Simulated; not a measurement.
# K4Se6Ge2, a composed functional: a self-consistent calculation at fixed positions

Program: an electronic-structure code (development build), plane waves with its own PAW datasets. The cell is a known structure type with other elements put in, then strained and with its atoms displaced. It was generated, and needn't be a real material.

## Input

Lengths are in Å, energies in eV and positions fractional. Keys for the starting density, mixing and convergence are left out.

```yaml
crystal:
  lattice:
    - [-0.026816, 6.813433, 0.031408]
    - [6.617456, -3.432816, -0.01728]
    - [-1.248572, 3.375337, -7.950654]
  atoms:
    - { symbol: K, position: [0.799603, 0.439216, 0.818266] }
    - { symbol: K, position: [0.199333, 0.572586, 0.183801] }
    - { symbol: Se, position: [0.104843, 0.792533, 0.586588] }
    - { symbol: Se, position: [0.879692, 0.188491, 0.408094] }
    - { symbol: Ge, position: [0.092768, 0.061183, 0.833319] }
    - { symbol: Ge, position: [0.878937, 0.942184, 0.189521] }
    - { symbol: Se, position: [0.281738, 0.007534, 0.992981] }
    - { symbol: Se, position: [0.718366, 0.01692, 0.001001] }
    - { symbol: K, position: [0.571888, 0.811034, 0.641214] }
    - { symbol: K, position: [0.412175, 0.181854, 0.370616] }
    - { symbol: Se, position: [0.30853, 0.364921, 0.771882] }
    - { symbol: Se, position: [0.682221, 0.613417, 0.225565] }
kpoints:
  mp_grid: { grid: [3, 3, 3], shift: [0.0, 0.5, 0.5] }
magnetization:
  spin_polarized: false
scf:
  occupations: { method: fermi_dirac }
  lower_state_search: "off"
hamiltonian:
  pseudopotentials: { kind: paw }
  xc: { exchange: r2scan, correlation: pbesol }
basis:
  ecutwfc: 500
```

## Result

- Free energy: -47715.9750 eV per cell, -3976.3312 eV per atom (its zero depends on the PAW datasets)
- Energy extrapolated to zero smearing: -47715.9748 eV per cell
- Valence electrons: 160
- k-points at the start of the run: 14
- Spin: not polarised

Electrons near each atom are the smooth valence density's integral over a sphere (radii in Å: K 1.40, Se 1.40, Ge 1.40). The spheres may overlap, only waves up to 11 Å⁻¹ are summed, and the values aren't ionic charges.

| Atom | Electrons |
|---|---|
| K 1 | 7.84 |
| K 2 | 7.82 |
| Se 3 | 15.05 |
| Se 4 | 15.17 |
| Ge 5 | 13.27 |
| Ge 6 | 13.17 |
| Se 7 | 15.11 |
| Se 8 | 15.14 |
| K 9 | 7.84 |
| K 10 | 7.84 |
| Se 11 | 15.28 |
| Se 12 | 15.16 |

Long-wave Fourier components of the smooth valence density, as its integral over the cell times exp(-iG·r), in electrons:

| h k l | d, Å | Re | Im |
|---|---|---|---|
| 0 0 1 | 7.966 | 16.1 | -0.23 |
| 0 1 0 | 6.526 | 33.2 | -2.64 |
| 1 -1 1 | 5.789 | 21.2 | 0.60 |
| 1 0 0 | 5.781 | 15.9 | 1.75 |
| 1 -1 0 | 5.551 | 24.2 | 0.50 |
| 1 0 1 | 5.488 | 25.4 | 0.73 |
| 0 1 -1 | 5.476 | 9.30 | -3.03 |
| 0 1 1 | 4.708 | 25.8 | -3.22 |
| 1 0 -1 | 4.147 | -37.0 | -0.84 |
| 1 -1 2 | 4.126 | -39.3 | -0.42 |
| 0 0 2 | 3.983 | -11.0 | 3.09 |
| 1 -1 -1 | 3.876 | 2.02 | -0.25 |
| 1 0 2 | 3.835 | 1.86 | -0.03 |
| 1 -2 1 | 3.690 | -0.32 | -0.16 |

This state isn't known to be the ground state.
